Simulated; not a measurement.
# YCl6NaCs2, PBE0: a self-consistent calculation at fixed positions

Program: an electronic-structure code (development build), plane waves with its own PAW datasets. The cell is a known structure type with other elements put in, at an estimated volume. It was generated, and needn't be a real material.

## Input

Lengths are in Å, energies in eV and positions fractional. Keys for the starting density, mixing and convergence are left out.

```yaml
crystal:
  lattice:
    - [0.0, 5.339423, 5.339423]
    - [5.339423, 0.0, 5.339423]
    - [5.339423, 5.339423, 0.0]
  atoms:
    - { symbol: "Y", position: [0.0, 0.0, 0.0] }
    - { symbol: Cl, position: [0.74954, 0.25046, 0.25046] }
    - { symbol: Cl, position: [0.25046, 0.74954, 0.25046] }
    - { symbol: Cl, position: [0.25046, 0.74954, 0.74954] }
    - { symbol: Cl, position: [0.74954, 0.25046, 0.74954] }
    - { symbol: Cl, position: [0.25046, 0.25046, 0.74954] }
    - { symbol: Cl, position: [0.74954, 0.74954, 0.25046] }
    - { symbol: Na, position: [0.5, 0.5, 0.5] }
    - { symbol: Cs, position: [0.25, 0.25, 0.25] }
    - { symbol: Cs, position: [0.75, 0.75, 0.75] }
kpoints:
  mp_grid: { grid: [2, 2, 2], shift: [0, 0, 0] }
magnetization:
  spin_polarized: false
scf:
  occupations: { method: fermi_dirac, width: 0.0808 }
hamiltonian:
  pseudopotentials: { kind: paw }
  xc: pbe0
total_charge: -1
basis:
  ecutwfc: 420
```

## Result

The hybrid ran on the mesh above. Its free energy and density were then corrected to a 3×3×3 mesh, by adding the change that a PBE run showed between the two meshes.

- Free energy: -23183.6762 eV per cell, -2318.3676 eV per atom (its zero depends on the PAW datasets)
- Valence electrons: 81
- k-points at the start of the run: 3
- Spin: not polarised

Electrons near each atom are the smooth valence density's integral over a sphere (radii in Å: Y 1.40, Cl 1.28, Na 1.40, Cs 1.40). The spheres may overlap, only waves up to 11 Å⁻¹ are summed, and the values aren't ionic charges.

| Atom | Electrons |
|---|---|
| Y 1 | 8.93 |
| Cl 2 | 6.29 |
| Cl 3 | 6.29 |
| Cl 4 | 6.29 |
| Cl 5 | 6.29 |
| Cl 6 | 6.29 |
| Cl 7 | 6.29 |
| Na 8 | 8.39 |
| Cs 9 | 6.70 |
| Cs 10 | 6.70 |

Long-wave Fourier components of the smooth valence density, as its integral over the cell times exp(-iG·r), in electrons:

| h k l | d, Å | Re | Im |
|---|---|---|---|
| 0 0 1 | 6.165 | 0.57 | 0.00 |
| 0 1 0 | 6.165 | 0.57 | 0.00 |
| 1 0 0 | 6.165 | 0.57 | 0.00 |
| 1 1 1 | 6.165 | 0.57 | 0.00 |
| 0 1 1 | 5.339 | 15.5 | 0.00 |
| 1 0 1 | 5.339 | 15.5 | 0.00 |
| 1 1 0 | 5.339 | 15.5 | 0.00 |
| 1 2 1 | 3.776 | 13.1 | 0.00 |
| 2 1 1 | 3.776 | 13.1 | 0.00 |
| 0 1 -1 | 3.776 | 13.1 | 0.00 |
| 1 0 -1 | 3.776 | 13.1 | 0.00 |
| 1 1 2 | 3.776 | 13.1 | 0.00 |
| 1 -1 0 | 3.776 | 13.1 | 0.00 |
| 0 1 2 | 3.220 | -1.14 | 0.00 |

This state isn't known to be the ground state.
